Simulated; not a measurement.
# SnCa3O, PBE: a self-consistent calculation at fixed positions

Program: an electronic-structure code (development build), plane waves with its own PAW datasets. The cell is strained, with displaced atoms. It was generated, and needn't be a real material.

## Input

Lengths are in Å, energies in eV and positions fractional. Keys for the starting density, mixing and convergence are left out.

```yaml
crystal:
  lattice:
    - [4.778988, -0.017923, -0.025479]
    - [-0.017923, 4.744434, -0.032906]
    - [-0.025479, -0.032906, 4.756033]
  atoms:
    - { symbol: Sn, position: [0.48418, 0.47773, 0.490515] }
    - { symbol: Ca, position: [0.548467, 0.028844, 0.027038] }
    - { symbol: Ca, position: [0.032894, 0.563408, 0.0191] }
    - { symbol: Ca, position: [0.993258, 0.016328, 0.477576] }
    - { symbol: O, position: [0.966509, 0.99719, 0.039262] }
kpoints:
  mp_grid: { grid: [4, 4, 4], shift: [0.0, 0.5, 0.5] }
magnetization:
  spin_polarized: false
scf:
  occupations: { method: gaussian, width: 0.022 }
  lower_state_search: "off"
hamiltonian:
  pseudopotentials: { kind: paw }
  xc: pbe
basis:
  ecutwfc: 420
```

## Result

- Free energy: -12046.7094 eV per cell, -2409.3419 eV per atom (its zero depends on the PAW datasets)
- Energy extrapolated to zero smearing: -12046.7094 eV per cell
- Valence electrons: 50
- k-points at the start of the run: 32
- Spin: not polarised

Electrons near each atom are the smooth valence density's integral over a sphere (radii in Å: Sn 1.40, Ca 1.40, O 0.95). The spheres may overlap, only waves up to 11 Å⁻¹ are summed, and the values aren't ionic charges.

| Atom | Electrons |
|---|---|
| Sn 1 | 12.40 |
| Ca 2 | 8.78 |
| Ca 3 | 8.68 |
| Ca 4 | 8.69 |
| O 5 | 5.76 |

Long-wave Fourier components of the smooth valence density, as its integral over the cell times exp(-iG·r), in electrons:

| h k l | d, Å | Re | Im |
|---|---|---|---|
| 1 0 0 | 4.779 | 1.90 | 1.10 |
| 0 0 1 | 4.755 | 1.58 | -5.29 |
| 0 1 0 | 4.744 | 2.36 | -0.65 |
| 1 0 -1 | 3.389 | 7.30 | 3.48 |
| 0 1 -1 | 3.382 | 7.97 | 5.16 |
| 1 -1 0 | 3.380 | 7.74 | 1.05 |
| 1 1 0 | 3.354 | 9.09 | 9.27 |
| 1 0 1 | 3.353 | 8.01 | 0.99 |
| 0 1 1 | 3.335 | 7.79 | 1.37 |
| 1 1 -1 | 2.764 | -18.3 | 5.81 |
| 1 -1 1 | 2.758 | -18.4 | -0.74 |
| 1 -1 -1 | 2.752 | -18.9 | 0.75 |
| 1 1 1 | 2.719 | -15.9 | 3.92 |
| 2 0 0 | 2.389 | 22.2 | -1.17 |

This state isn't known to be the ground state.
